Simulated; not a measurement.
# S4As4Ni4, r2SCAN: a self-consistent calculation at fixed positions

Program: an electronic-structure code (development build), plane waves with its own PAW datasets. The cell is disordered. It was generated, and needn't be a real material.

## Input

Lengths are in Å, energies in eV and positions fractional. Keys for the starting density, mixing and convergence are left out.

```yaml
crystal:
  lattice:
    - [4.950983, -0.578823, 0.260797]
    - [0.136244, 6.352495, -0.660216]
    - [0.601273, -1.237, 6.397553]
  atoms:
    - { symbol: S, position: [0.835887, 0.921807, 0.652329] }
    - { symbol: S, position: [0.944412, 0.758109, 0.905299] }
    - { symbol: S, position: [0.497436, 0.205634, 0.244182] }
    - { symbol: S, position: [0.579481, 0.610594, 0.707005] }
    - { symbol: As, position: [0.164528, 0.268293, 0.580726] }
    - { symbol: As, position: [0.250671, 0.737752, 0.554416] }
    - { symbol: As, position: [0.270617, 0.077805, 0.900249] }
    - { symbol: As, position: [0.907755, 0.449128, 0.370456] }
    - { symbol: Ni, position: [0.358158, 0.809367, 0.12283] }
    - { symbol: Ni, position: [0.641377, 0.233088, 0.63921] }
    - { symbol: Ni, position: [0.912374, 0.023014, 0.266864] }
    - { symbol: Ni, position: [0.667516, 0.487725, 0.062494] }
kpoints:
  mp_grid: { grid: [4, 3, 3], shift: [0.0, 0.0, 0.5] }
magnetization:
  spin_polarized: false
scf:
  occupations: { method: fermi_dirac, width: 0.0108 }
  lower_state_search: "off"
hamiltonian:
  pseudopotentials: { kind: paw }
  xc: r2scan
basis:
  ecutwfc: 500
```

## Result

- Free energy: -46455.0625 eV per cell, -3871.2552 eV per atom (its zero depends on the PAW datasets)
- Energy extrapolated to zero smearing: -46455.0604 eV per cell
- Valence electrons: 156
- k-points at the start of the run: 19
- Spin: not polarised

Electrons near each atom are the smooth valence density's integral over a sphere (radii in Å: S 1.32, As 1.40, Ni 1.38). The spheres may overlap, only waves up to 11 Å⁻¹ are summed, and the values aren't ionic charges.

| Atom | Electrons |
|---|---|
| S 1 | 5.49 |
| S 2 | 5.49 |
| S 3 | 5.38 |
| S 4 | 5.51 |
| As 5 | 14.08 |
| As 6 | 14.15 |
| As 7 | 14.00 |
| As 8 | 14.11 |
| Ni 9 | 17.31 |
| Ni 10 | 17.75 |
| Ni 11 | 17.44 |
| Ni 12 | 17.32 |

Long-wave Fourier components of the smooth valence density, as the integral over the cell of the density times exp(-iG·r), in electrons:

| h k l | d, Å | Re | Im |
|---|---|---|---|
| 0 0 1 | 6.205 | -7.59 | -6.17 |
| 0 1 0 | 6.110 | 6.43 | -9.57 |
| 0 1 -1 | 5.116 | -6.34 | 18.1 |
| 1 0 0 | 4.916 | -0.96 | 0.48 |
| 1 0 1 | 4.151 | -8.90 | -11.7 |
| 1 -1 0 | 3.938 | -11.4 | -17.8 |
| 1 -1 1 | 3.876 | 25.1 | -17.8 |
| 0 1 1 | 3.854 | 16.1 | 17.6 |
| 1 1 0 | 3.731 | 26.6 | -23.8 |
| 1 0 -1 | 3.611 | -29.5 | 11.6 |
| 1 1 -1 | 3.286 | 14.5 | -11.8 |
| 0 1 -2 | 3.137 | -24.9 | 1.53 |
| 1 1 1 | 3.115 | -11.2 | -34.5 |
| 0 0 2 | 3.102 | 5.13 | -31.1 |

This state isn't known to be the ground state. Spin polarisation was switched off, and a magnetic state may lie much lower.
